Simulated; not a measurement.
# La2Co4, r2SCAN0: a self-consistent calculation at fixed positions

Program: an electronic-structure code (development build), plane waves with its own PAW datasets. The cell is a known structure type with other elements put in, at an estimated volume. It was generated, and needn't be a real material.

## Input

Lengths are in Å, energies in eV and positions fractional. Keys for the starting density, mixing and convergence are left out.

```yaml
crystal:
  lattice:
    - [0.0, 3.59346, 3.59346]
    - [3.59346, 0.0, 3.59346]
    - [3.59346, 3.59346, 0.0]
  atoms:
    - { symbol: La, position: [0.0, 0.0, 0.0] }
    - { symbol: La, position: [0.25, 0.25, 0.25] }
    - { symbol: Co, position: [0.625, 0.625, 0.625] }
    - { symbol: Co, position: [0.125, 0.625, 0.625] }
    - { symbol: Co, position: [0.625, 0.625, 0.125] }
    - { symbol: Co, position: [0.625, 0.125, 0.625] }
kpoints:
  mp_grid: { grid: [3, 3, 3], shift: [0, 0, 0] }
magnetization:
  spin_polarized: false
scf:
  occupations: { method: fermi_dirac, width: 0.0261 }
hamiltonian:
  pseudopotentials: { kind: paw }
  xc: r2scan0
basis:
  ecutwfc: 500
```

## Result

The hybrid ran on the mesh above. Its free energy and density were then corrected to a 4×4×4 mesh, by adding the change that an r2SCAN run showed between the two meshes.

- Free energy: -33038.9117 eV per cell, -5506.4853 eV per atom (its zero depends on the PAW datasets)
- Valence electrons: 90
- k-points at the start of the run: 4
- Spin: not polarised

Electrons near each atom are the smooth valence density's integral over a sphere (radii in Å: La 1.40, Co 1.39). The spheres may overlap, only waves up to 11 Å⁻¹ are summed, and the values aren't ionic charges.

| Atom | Electrons |
|---|---|
| La 1 | 8.45 |
| La 2 | 8.45 |
| Co 3 | 16.94 |
| Co 4 | 16.94 |
| Co 5 | 16.94 |
| Co 6 | 16.94 |

Long-wave Fourier components of the smooth valence density, as its integral over the cell times exp(-iG·r), in electrons:

| h k l | d, Å | Re | Im |
|---|---|---|---|
| 1 1 1 | 4.149 | -14.3 | -14.3 |
| 0 1 0 | 4.149 | -14.3 | 14.3 |
| 1 0 0 | 4.149 | -14.3 | 14.3 |
| 0 0 1 | 4.149 | -14.3 | 14.3 |
| 0 1 -1 | 2.541 | 5.59 | 0.00 |
| 1 0 -1 | 2.541 | 5.59 | 0.00 |
| 1 1 2 | 2.541 | 5.59 | 0.00 |
| 1 2 1 | 2.541 | 5.59 | 0.00 |
| 1 -1 0 | 2.541 | 5.59 | 0.00 |
| 2 1 1 | 2.541 | 5.59 | 0.00 |
| 0 1 2 | 2.167 | 16.3 | 16.3 |
| 0 2 1 | 2.167 | 16.3 | 16.3 |
| 1 0 2 | 2.167 | 16.3 | 16.3 |
| 1 2 2 | 2.167 | 16.3 | -16.3 |

This state isn't known to be the ground state.
